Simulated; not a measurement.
# Li4O6Hf2, r2SCAN: a self-consistent calculation at fixed positions

Program: an electronic-structure code (development build), plane waves with its own PAW datasets. The cell is a known structure type with other elements put in, then strained and with its atoms displaced. It was generated, and needn't be a real material.

## Input

Lengths are in Å, energies in eV and positions fractional. Keys for the starting density, mixing and convergence are left out.

```yaml
crystal:
  lattice:
    - [2.798818, 4.681245, 0.053352]
    - [2.88501, -4.732868, -0.029477]
    - [2.155058, -0.065654, -5.204063]
  atoms:
    - { symbol: Li, position: [0.733655, 0.284654, 0.778097] }
    - { symbol: Li, position: [0.273122, 0.719537, 0.249087] }
    - { symbol: O, position: [0.507984, 0.999243, 0.505366] }
    - { symbol: O, position: [0.979454, 0.49086, 0.009009] }
    - { symbol: Hf, position: [0.082691, 0.865573, 0.773585] }
    - { symbol: Hf, position: [0.874056, 0.059066, 0.247096] }
    - { symbol: O, position: [0.842572, 0.676394, 0.541312] }
    - { symbol: O, position: [0.337901, 0.123094, 0.946333] }
    - { symbol: O, position: [0.160554, 0.324097, 0.475403] }
    - { symbol: O, position: [0.646731, 0.8466, 0.019339] }
    - { symbol: Li, position: [0.415305, 0.5937, 0.747138] }
    - { symbol: Li, position: [0.576757, 0.407469, 0.23473] }
kpoints:
  mp_grid: { grid: [4, 4, 4], shift: [0.5, 0.0, 0.5] }
magnetization:
  spin_polarized: false
scf:
  occupations: { method: fermi_dirac }
  lower_state_search: "off"
hamiltonian:
  pseudopotentials: { kind: paw }
  xc: r2scan
basis:
  ecutwfc: 500
```

## Result

- Free energy: -35714.9183 eV per cell, -2976.2432 eV per atom (its zero depends on the PAW datasets)
- Energy extrapolated to zero smearing: -35714.9183 eV per cell
- Valence electrons: 100
- k-points at the start of the run: 32
- Spin: not polarised

Electrons near each atom are the smooth valence density's integral over a sphere (radii in Å: Li 1.40, O 0.95, Hf 1.40). The spheres may overlap, only waves up to 11 Å⁻¹ are summed, and the values aren't ionic charges.

| Atom | Electrons |
|---|---|
| Li 1 | 3.37 |
| Li 2 | 3.21 |
| O 3 | 5.71 |
| O 4 | 5.79 |
| Hf 5 | 24.17 |
| Hf 6 | 23.84 |
| O 7 | 5.69 |
| O 8 | 5.70 |
| O 9 | 5.60 |
| O 10 | 5.68 |
| Li 11 | 2.82 |
| Li 12 | 2.83 |

Long-wave Fourier components of the smooth valence density, as its integral over the cell times exp(-iG·r), in electrons:

| h k l | d, Å | Re | Im |
|---|---|---|---|
| 0 0 1 | 5.213 | 4.00 | 1.41 |
| 1 -1 0 | 4.706 | 8.21 | -1.48 |
| 0 1 0 | 4.612 | 31.2 | 8.50 |
| 1 0 0 | 4.572 | 28.3 | 4.99 |
| 0 1 1 | 4.245 | -18.1 | -2.22 |
| 1 0 1 | 4.161 | 24.2 | 2.43 |
| 1 -1 -1 | 3.524 | -39.4 | -0.19 |
| 1 -1 1 | 3.463 | 35.1 | -6.52 |
| 1 0 -1 | 2.994 | -17.5 | -2.48 |
| 0 1 -1 | 2.986 | 20.0 | 5.71 |
| 1 1 1 | 2.816 | 5.46 | -2.22 |
| 1 -2 0 | 2.707 | -7.65 | 2.48 |
| 0 1 2 | 2.696 | -17.8 | -0.65 |
| 2 -1 0 | 2.683 | -8.86 | -1.95 |

This state isn't known to be the ground state.
